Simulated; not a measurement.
# RuSr2H6, PBE: a self-consistent calculation at fixed positions

Program: an electronic-structure code (development build), plane waves with its own PAW datasets. The cell is strained, with displaced atoms. It was generated, and needn't be a real material.

## Input

Lengths are in Å, energies in eV and positions fractional. Keys for the starting density, mixing and convergence are left out.

```yaml
crystal:
  lattice:
    - [-0.02783, 3.798261, 3.752244]
    - [3.704051, -0.008166, 3.73258]
    - [3.762992, 3.837538, -0.067107]
  atoms:
    - { symbol: Ru, position: [0.966327, 0.978496, 0.025956] }
    - { symbol: Sr, position: [0.248832, 0.238724, 0.259124] }
    - { symbol: Sr, position: [0.733864, 0.781841, 0.714072] }
    - { symbol: H, position: [0.789629, 0.220398, 0.252254] }
    - { symbol: H, position: [0.237755, 0.761662, 0.216803] }
    - { symbol: H, position: [0.211793, 0.775712, 0.788532] }
    - { symbol: H, position: [0.769169, 0.244531, 0.754092] }
    - { symbol: H, position: [0.209038, 0.195405, 0.794642] }
    - { symbol: H, position: [0.776106, 0.769565, 0.221354] }
kpoints:
  mp_grid: { grid: [4, 4, 4], shift: [0.5, 0.0, 0.0] }
magnetization:
  spin_polarized: false
scf:
  occupations: { method: fermi_dirac }
  lower_state_search: "off"
hamiltonian:
  pseudopotentials: { kind: paw }
  xc: pbe
basis:
  ecutwfc: 420
```

## Result

- Free energy: -13066.8314 eV per cell, -1451.8702 eV per atom (its zero depends on the PAW datasets)
- Energy extrapolated to zero smearing: -13066.8314 eV per cell
- Valence electrons: 42
- k-points at the start of the run: 32
- Spin: not polarised

Electrons near each atom are the smooth valence density's integral over a sphere (radii in Å: Ru 1.40, Sr 1.40, H 0.66). The spheres may overlap, only waves up to 11 Å⁻¹ are summed, and the values aren't ionic charges.

| Atom | Electrons |
|---|---|
| Ru 1 | 15.74 |
| Sr 2 | 8.06 |
| Sr 3 | 8.07 |
| H 4 | 0.68 |
| H 5 | 0.67 |
| H 6 | 0.71 |
| H 7 | 0.66 |
| H 8 | 0.69 |
| H 9 | 0.80 |

Long-wave Fourier components of the smooth valence density, as its integral over the cell times exp(-iG·r), in electrons:

| h k l | d, Å | Re | Im |
|---|---|---|---|
| 0 0 1 | 4.430 | 11.4 | -2.27 |
| 1 0 0 | 4.370 | 12.6 | 2.67 |
| 0 1 0 | 4.338 | 15.0 | 1.62 |
| 1 1 1 | 4.326 | 13.7 | 2.39 |
| 1 0 1 | 3.822 | 1.82 | -1.38 |
| 1 1 0 | 3.775 | 0.98 | 3.85 |
| 0 1 1 | 3.747 | 1.56 | -0.14 |
| 0 1 -1 | 2.702 | 14.8 | 1.56 |
| 1 0 -1 | 2.690 | 14.9 | 2.51 |
| 1 1 2 | 2.686 | 15.2 | 1.63 |
| 2 1 1 | 2.669 | 14.6 | 3.95 |
| 1 -1 0 | 2.665 | 15.1 | 1.50 |
| 1 2 1 | 2.629 | 14.6 | 2.66 |
| 1 0 2 | 2.316 | 8.92 | -0.45 |

This state isn't known to be the ground state.
